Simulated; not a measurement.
# Ge2Mg4, PBE: a self-consistent calculation at fixed positions

Program: an electronic-structure code (development build), plane waves with its own PAW datasets. The cell is strained, with displaced atoms. It was generated, and needn't be a real material.

## Input

Lengths are in Å, energies in eV and positions fractional. Keys for the starting density, mixing and convergence are left out.

```yaml
crystal:
  lattice:
    - [-3.264986, 0.003481, 3.215835]
    - [3.280688, 0.021081, 3.231537]
    - [0.0176, 6.475023, 0.024562]
  atoms:
    - { symbol: Ge, position: [0.084065, 0.045008, 0.986287] }
    - { symbol: Ge, position: [0.444871, 0.53727, 0.493337] }
    - { symbol: Mg, position: [0.024455, 0.423977, 0.273246] }
    - { symbol: Mg, position: [0.478453, 0.986084, 0.762212] }
    - { symbol: Mg, position: [0.992049, 0.49643, 0.745172] }
    - { symbol: Mg, position: [0.480433, 0.027509, 0.267398] }
kpoints:
  mp_grid: { grid: [4, 4, 3], shift: [0.5, 0.0, 0.5] }
magnetization:
  spin_polarized: false
scf:
  occupations: { method: fermi_dirac }
  lower_state_search: "off"
hamiltonian:
  pseudopotentials: { kind: paw }
  xc: pbe
basis:
  ecutwfc: 420
```

## Result

- Free energy: -16285.3670 eV per cell, -2714.2278 eV per atom (its zero depends on the PAW datasets)
- Energy extrapolated to zero smearing: -16285.3544 eV per cell
- Valence electrons: 68
- k-points at the start of the run: 24
- Spin: not polarised

Electrons near each atom are the smooth valence density's integral over a sphere (radii in Å: Ge 1.40, Mg 1.40). The spheres may overlap, only waves up to 11 Å⁻¹ are summed, and the values aren't ionic charges.

| Atom | Electrons |
|---|---|
| Ge 1 | 13.11 |
| Ge 2 | 13.08 |
| Mg 3 | 9.03 |
| Mg 4 | 9.02 |
| Mg 5 | 8.93 |
| Mg 6 | 8.97 |

Long-wave Fourier components of the smooth valence density, as its integral over the cell times exp(-iG·r), in electrons:

| h k l | d, Å | Re | Im |
|---|---|---|---|
| 0 0 1 | 6.475 | -1.87 | 0.68 |
| 0 1 0 | 4.604 | 0.63 | -5.29 |
| 1 0 0 | 4.582 | -0.88 | -13.1 |
| 0 1 1 | 3.769 | 17.2 | -4.39 |
| 1 0 1 | 3.743 | 17.5 | -0.19 |
| 1 0 -1 | 3.737 | 19.7 | -3.03 |
| 0 1 -1 | 3.736 | 27.0 | -5.40 |
| 1 -1 0 | 3.273 | -9.06 | 4.79 |
| 0 0 2 | 3.237 | -8.45 | 6.98 |
| 1 1 0 | 3.224 | -11.5 | -10.3 |
| 1 -1 -1 | 2.927 | -0.52 | -6.70 |
| 1 -1 1 | 2.914 | 5.49 | -9.26 |
| 1 1 1 | 2.894 | -0.67 | -7.92 |
| 1 1 -1 | 2.877 | -2.33 | -7.69 |

This state isn't known to be the ground state.
